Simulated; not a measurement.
# CH4, a composed functional: a self-consistent calculation at fixed positions

Program: an electronic-structure code (development build), plane waves with its own PAW datasets. The system is an isolated atom, molecule or cluster in a periodic box.

## Input

Lengths are in Å, energies in eV and positions fractional. Keys for the starting density, mixing and convergence are left out.

```yaml
crystal:
  lattice:
    - [12.214005, 0.0, 0.0]
    - [0.0, 12.662589, 0.0]
    - [0.0, 0.0, 12.368025]
  atoms:
    - { symbol: C, position: [0.531907568, 0.502406281, 0.513628144] }
    - { symbol: H, position: [0.440408083, 0.516759789, 0.51781936] }
    - { symbol: H, position: [0.559591917, 0.575193777, 0.565076324] }
    - { symbol: H, position: [0.555379629, 0.424806223, 0.531626004] }
    - { symbol: H, position: [0.558241997, 0.521510193, 0.434923676] }
kpoints:
  mp_grid: { grid: [1, 1, 1], shift: [0.0, 0.0, 0.0] }
magnetization:
  spin_polarized: false
scf:
  occupations: { method: gaussian, width: 0.0124 }
  lower_state_search: "off"
hamiltonian:
  pseudopotentials: { kind: paw }
  xc: { exchange: pbe, correlation: vwn5 }
basis:
  ecutwfc: 420
```

## Result

- Free energy: -323.3854 eV per cell, -64.6771 eV per atom (its zero depends on the PAW datasets)
- Energy extrapolated to zero smearing: -323.3854 eV per cell
- Valence electrons: 8
- k-points at the start of the run: 1
- Spin: not polarised

Electrons near each atom are the smooth valence density's integral over a sphere (radii in Å: C 1.06, H 0.66). The spheres may overlap, only waves up to 11 Å⁻¹ are summed, and the values aren't ionic charges.

| Atom | Electrons |
|---|---|
| C 1 | 4.56 |
| H 2 | 0.83 |
| H 3 | 0.79 |
| H 4 | 0.93 |
| H 5 | 0.93 |

Long-wave Fourier components of the smooth valence density, as its integral over the cell times exp(-iG·r), in electrons:

| h k l | d, Å | Re | Im |
|---|---|---|---|
| 0 1 0 | 12.663 | -7.57 | 0.29 |
| 0 0 1 | 12.368 | -7.57 | 0.64 |
| 1 0 0 | 12.214 | -7.43 | 1.45 |
| 0 1 1 | 8.848 | 7.12 | -0.81 |
| 0 1 -1 | 8.848 | 7.22 | 0.32 |
| 1 1 0 | 8.791 | 7.00 | -1.60 |
| 1 -1 0 | 8.791 | 7.08 | -1.08 |
| 1 0 1 | 8.691 | 6.94 | -1.94 |
| 1 0 -1 | 8.691 | 7.14 | -0.76 |
| 1 1 1 | 7.165 | -6.51 | 1.98 |
| 1 1 -1 | 7.165 | -6.77 | 0.96 |
| 1 -1 1 | 7.165 | -6.66 | 1.57 |
| 1 -1 -1 | 7.165 | -6.73 | 0.49 |
| 0 2 0 | 6.331 | 6.42 | -0.53 |

This state isn't known to be the ground state.
